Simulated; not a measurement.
# Ga2, r2SCAN: a self-consistent calculation at fixed positions

Program: an electronic-structure code (development build), plane waves with its own PAW datasets. The cell is a crystal's, with a point defect. It was generated, and needn't be a real material.

## Input

Lengths are in Å, energies in eV and positions fractional. Keys for the starting density, mixing and convergence are left out.

```yaml
crystal:
  lattice:
    - [1.993284, 3.828484, -0.08843]
    - [-2.105149, 3.893069, -0.048424]
    - [-0.038297, -0.075636, 3.888558]
  atoms:
    - { symbol: Ga, position: [0.275485, 0.327692, 0.504773] }
    - { symbol: Ga, position: [0.623205, 0.695902, 0.48277] }
kpoints:
  mp_grid: { grid: [5, 5, 5], shift: [0.5, 0.0, 0.0] }
magnetization:
  spin_polarized: false
scf:
  occupations: { method: fermi_dirac }
  lower_state_search: "off"
hamiltonian:
  pseudopotentials: { kind: paw }
  xc: r2scan
basis:
  ecutwfc: 500
```

## Result

- Free energy: -7579.2105 eV per cell, -3789.6052 eV per atom (its zero depends on the PAW datasets)
- Energy extrapolated to zero smearing: -7579.1846 eV per cell
- Valence electrons: 26
- k-points at the start of the run: 63
- Spin: not polarised

Electrons near each atom are the smooth valence density's integral over a sphere (radii in Å: Ga 1.40). The spheres may overlap, only waves up to 11 Å⁻¹ are summed, and the values aren't ionic charges.

| Atom | Electrons |
|---|---|
| Ga 1 | 11.98 |
| Ga 2 | 11.98 |

Long-wave Fourier components of the smooth valence density, as its integral over the cell times exp(-iG·r), in electrons:

| h k l | d, Å | Re | Im |
|---|---|---|---|
| 0 0 1 | 3.886 | -20.5 | -0.80 |
| 1 1 0 | 3.857 | -12.4 | -3.08 |
| 0 1 0 | 3.665 | -7.93 | 0.59 |
| 1 0 0 | 3.573 | -8.55 | -2.82 |
| 1 1 -1 | 2.791 | 11.7 | 2.42 |
| 1 1 1 | 2.688 | 9.43 | 2.75 |
| 1 0 -1 | 2.678 | 6.51 | 1.87 |
| 0 1 1 | 2.667 | 7.87 | -0.28 |
| 0 1 -1 | 2.666 | 5.71 | -0.65 |
| 1 0 1 | 2.585 | 8.12 | 3.03 |
| 1 2 0 | 2.209 | 14.1 | 2.41 |
| 2 1 0 | 2.148 | 12.0 | 7.59 |
| 1 -1 0 | 2.048 | 12.8 | 5.30 |
| 0 0 2 | 1.943 | 13.7 | 1.07 |

This state isn't known to be the ground state.
